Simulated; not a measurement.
# CuI4N, a composed functional: a self-consistent calculation at fixed positions

Program: an electronic-structure code (development build), plane waves with its own PAW datasets. The cell is a known structure type with other elements put in, then strained and with its atoms displaced. It was generated, and needn't be a real material.

## Input

Lengths are in Å, energies in eV and positions fractional. Keys for the starting density, mixing and convergence are left out.

```yaml
crystal:
  lattice:
    - [9.159657, -0.16422, 0.108067]
    - [-0.145092, 9.201839, -0.167424]
    - [0.039767, -0.088952, 4.442979]
  atoms:
    - { symbol: Cu, position: [0.996024, 0.998375, 0.012269], spin: 1.0 }
    - { symbol: I, position: [0.071497, 0.269492, 0.070514] }
    - { symbol: I, position: [0.74521, 0.070627, 0.057323] }
    - { symbol: I, position: [0.268163, 0.938756, 0.054408] }
    - { symbol: "N", position: [0.01679, 0.009847, 0.606273] }
    - { symbol: I, position: [0.936274, 0.74011, 0.045959] }
kpoints:
  mp_grid: { grid: [2, 2, 4], shift: [0, 0, 0] }
magnetization:
  spin_polarized: true
scf:
  occupations: { method: fermi_dirac, width: 0.0123 }
hamiltonian:
  pseudopotentials: { kind: paw }
  xc:
    exchange: pbe
    correlation: pbe
    exx: { coeff: 0.437, omega: 0.294 }
basis:
  ecutwfc: 420
```

## Result

- Free energy: -37085.0280 eV per cell, -6180.8380 eV per atom (its zero depends on the PAW datasets)
- Energy extrapolated to zero smearing: -37085.0280 eV per cell
- Valence electrons: 92
- k-points at the start of the run: 12
- Spin: collinear
- Total spin moment of the cell: about 4.0 μB

Electrons near each atom are the smooth valence density's integral over a sphere (radii in Å: Cu 1.40, I 1.40, N 1.02). The spheres may overlap, only waves up to 11 Å⁻¹ are summed, and the values aren't ionic charges. The spin moments are the program's own, from other spheres that don't overlap.

| Atom | Electrons | Spin moment, μB |
|---|---|---|
| Cu 1 | 19.18 | 0.53 |
| I 2 | 15.01 | -0.10 |
| I 3 | 15.05 | -0.06 |
| I 4 | 15.01 | 0.40 |
| N 5 | 4.34 | 1.74 |
| I 6 | 15.04 | 0.33 |

Long-wave Fourier components of the smooth valence density, as its integral over the cell times exp(-iG·r), in electrons:

| h k l | d, Å | Re | Im |
|---|---|---|---|
| 0 1 0 | 9.193 | 49.3 | -0.88 |
| 1 0 0 | 9.155 | 49.8 | -0.64 |
| 1 -1 0 | 6.597 | 18.0 | 0.29 |
| 1 1 0 | 6.382 | 17.5 | -0.08 |
| 0 2 0 | 4.596 | 12.5 | 0.39 |
| 2 0 0 | 4.577 | 11.9 | 1.33 |
| 0 0 1 | 4.440 | 61.8 | -16.9 |
| 1 -2 0 | 4.163 | -24.1 | -1.07 |
| 2 -1 0 | 4.153 | 16.0 | 0.85 |
| 0 1 -1 | 4.058 | 34.1 | 6.29 |
| 1 2 0 | 4.054 | 16.5 | -0.12 |
| 2 1 0 | 4.044 | -24.2 | 4.24 |
| 1 0 1 | 4.026 | 31.9 | -5.74 |
| 1 0 -1 | 3.964 | 32.5 | 6.71 |

This state isn't known to be the ground state.
